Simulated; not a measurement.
# B2Ru3Er, a composed functional: a self-consistent calculation at fixed positions

Program: an electronic-structure code (development build), plane waves with its own PAW datasets. The cell is a known structure type with other elements put in, then strained and with its atoms displaced. It was generated, and needn't be a real material.

## Input

Lengths are in Å, energies in eV and positions fractional. Keys for the starting density, mixing and convergence are left out.

```yaml
crystal:
  lattice:
    - [5.297266, 0.013754, -0.054372]
    - [2.636709, -4.703139, -0.091489]
    - [0.094763, -0.042347, -3.075323]
  atoms:
    - { symbol: B, position: [0.333163, 0.331278, 0.991918] }
    - { symbol: B, position: [0.671508, 0.663084, 0.010587] }
    - { symbol: Ru, position: [0.498289, 0.483812, 0.494704] }
    - { symbol: Ru, position: [0.007643, 0.494851, 0.484021] }
    - { symbol: Ru, position: [0.492474, 0.012407, 0.521727] }
    - { symbol: Er, position: [0.007726, 0.975028, 0.991742] }
kpoints:
  mp_grid: { grid: [4, 4, 6], shift: [0.0, 0.0, 0.0] }
magnetization:
  spin_polarized: false
scf:
  occupations: { method: fermi_dirac, width: 0.0731 }
  lower_state_search: "off"
hamiltonian:
  pseudopotentials: { kind: paw }
  xc: { exchange: rpbe, correlation: lda }
basis:
  ecutwfc: 420
```

## Result

- Free energy: -30304.2332 eV per cell, -5050.7055 eV per atom (its zero depends on the PAW datasets)
- Energy extrapolated to zero smearing: -30304.0594 eV per cell
- Valence electrons: 76
- k-points at the start of the run: 52
- Spin: not polarised

Electrons near each atom are the smooth valence density's integral over a sphere (radii in Å: B 1.15, Ru 1.40, Er 1.40). The spheres may overlap, only waves up to 11 Å⁻¹ are summed, and the values aren't ionic charges.

| Atom | Electrons |
|---|---|
| B 1 | 3.40 |
| B 2 | 3.11 |
| Ru 3 | 15.68 |
| Ru 4 | 15.67 |
| Ru 5 | 15.62 |
| Er 6 | 20.16 |

Long-wave Fourier components of the smooth valence density, as its integral over the cell times exp(-iG·r), in electrons:

| h k l | d, Å | Re | Im |
|---|---|---|---|
| 0 1 0 | 4.709 | 2.84 | 0.06 |
| 1 0 0 | 4.626 | 3.09 | -2.22 |
| 1 1 0 | 4.602 | 2.83 | 3.99 |
| 0 0 1 | 3.073 | -11.9 | 0.77 |
| 1 -1 0 | 2.707 | 6.79 | -4.04 |
| 1 2 0 | 2.693 | 6.76 | 2.83 |
| 2 1 0 | 2.647 | 6.95 | 0.39 |
| 1 1 1 | 2.616 | 20.2 | 0.19 |
| 0 1 1 | 2.607 | 20.4 | 6.79 |
| 1 0 1 | 2.587 | 20.5 | -0.78 |
| 0 1 -1 | 2.542 | 19.8 | 0.81 |
| 1 0 -1 | 2.534 | 19.8 | 1.24 |
| 1 1 -1 | 2.500 | 19.7 | -0.01 |
| 0 2 0 | 2.354 | 32.5 | 4.50 |

This state isn't known to be the ground state.
